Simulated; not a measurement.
# F6CrCs2, r2SCAN +U: a self-consistent calculation at fixed positions

Program: an electronic-structure code (development build), plane waves with its own PAW datasets. The cell is a slab in vacuum. It was generated, and needn't be a real material.

## Input

Lengths are in Å, energies in eV and positions fractional. Keys for the starting density, mixing and convergence are left out.

```yaml
crystal:
  lattice:
    - [6.478823, 0.0, 0.0]
    - [3.213193, 5.612203, 0.0]
    - [0.0, 0.0, 19.50671385]
  atoms:
    - { symbol: F, position: [0.283881, 0.319786, 0.43574741] }
    - { symbol: F, position: [0.988068, 0.454559, 0.55035488] }
    - { symbol: F, position: [0.038519, 0.038621, 0.5533037] }
    - { symbol: F, position: [0.307618, 0.9241, 0.44591181] }
    - { symbol: F, position: [0.422692, 0.055946, 0.5429035] }
    - { symbol: F, position: [0.900805, 0.293486, 0.44560159] }
    - { symbol: Cr, position: [0.181019, 0.151676, 0.49275483] }
    - { symbol: Cs, position: [0.506516, 0.517893, 0.56425259] }
    - { symbol: Cs, position: [0.811505, 0.864548, 0.44187277] }
kpoints:
  mp_grid: { grid: [3, 3, 1], shift: [0.5, 0.5, 0.0] }
magnetization:
  spin_polarized: true
scf:
  occupations: { method: fermi_dirac }
hamiltonian:
  pseudopotentials: { kind: paw }
  xc: r2scan
  hubbard:
    projectors: all-electron-ortho-atomic
    sites: [{ species: Cr, l: d, u_eff: 1.76 }]
efield:
  axis: 3
  dipole_correction: true
  amplitude: 0.193
basis:
  ecutwfc: 500
```

## Result

- Free energy: -19619.6793 eV per cell, -2179.9644 eV per atom (its zero depends on the PAW datasets)
- Energy extrapolated to zero smearing: -19619.6791 eV per cell
- Valence electrons: 74
- k-points at the start of the run: 5
- Spin: collinear
- Total spin moment of the cell: about 2.0 μB

Electrons near each atom are the smooth valence density's integral over a sphere (radii in Å: F 0.96, Cr 1.40, Cs 1.40). The spheres may overlap, only waves up to 11 Å⁻¹ are summed, and the values aren't ionic charges. The spin moments are the program's own, from other spheres that don't overlap.

| Atom | Electrons | Spin moment, μB |
|---|---|---|
| F 1 | 6.73 | 0.03 |
| F 2 | 6.70 | -0.02 |
| F 3 | 6.74 | 0.03 |
| F 4 | 6.91 | 0.02 |
| F 5 | 6.82 | 0.01 |
| F 6 | 6.75 | -0.01 |
| Cr 7 | 16.23 | 1.41 |
| Cs 8 | 6.67 | 0.00 |
| Cs 9 | 6.68 | 0.00 |

Eigenvalues of the Hubbard occupation matrices (spin up; spin down):

- Cr 7 3d: 0.27 0.31 0.36 0.96 0.97; 0.15 0.16 0.20 0.28 0.30

Long-wave Fourier components of the smooth valence density, as its integral over the cell times exp(-iG·r), in electrons:

| h k l | d, Å | Re | Im |
|---|---|---|---|
| 0 0 1 | 19.507 | -69.5 | -1.43 |
| 0 0 2 | 9.753 | 57.0 | 2.54 |
| 0 0 3 | 6.502 | -39.4 | -3.07 |
| 1 0 0 | 5.622 | 10.2 | -17.7 |
| 0 1 0 | 5.612 | 12.2 | -19.6 |
| 1 1 0 | 5.600 | -11.8 | -20.7 |
| 1 0 1 | 5.403 | -10.7 | 16.0 |
| 1 0 -1 | 5.403 | -9.25 | 18.4 |
| 0 1 1 | 5.393 | -13.0 | 16.4 |
| 0 1 -1 | 5.393 | -11.2 | 21.4 |
| 1 1 1 | 5.382 | 12.7 | 23.1 |
| 1 1 -1 | 5.382 | 10.4 | 17.3 |
| 0 0 4 | 4.877 | 20.3 | 2.89 |
| 1 0 2 | 4.871 | 10.5 | -13.9 |

This state isn't known to be the ground state.
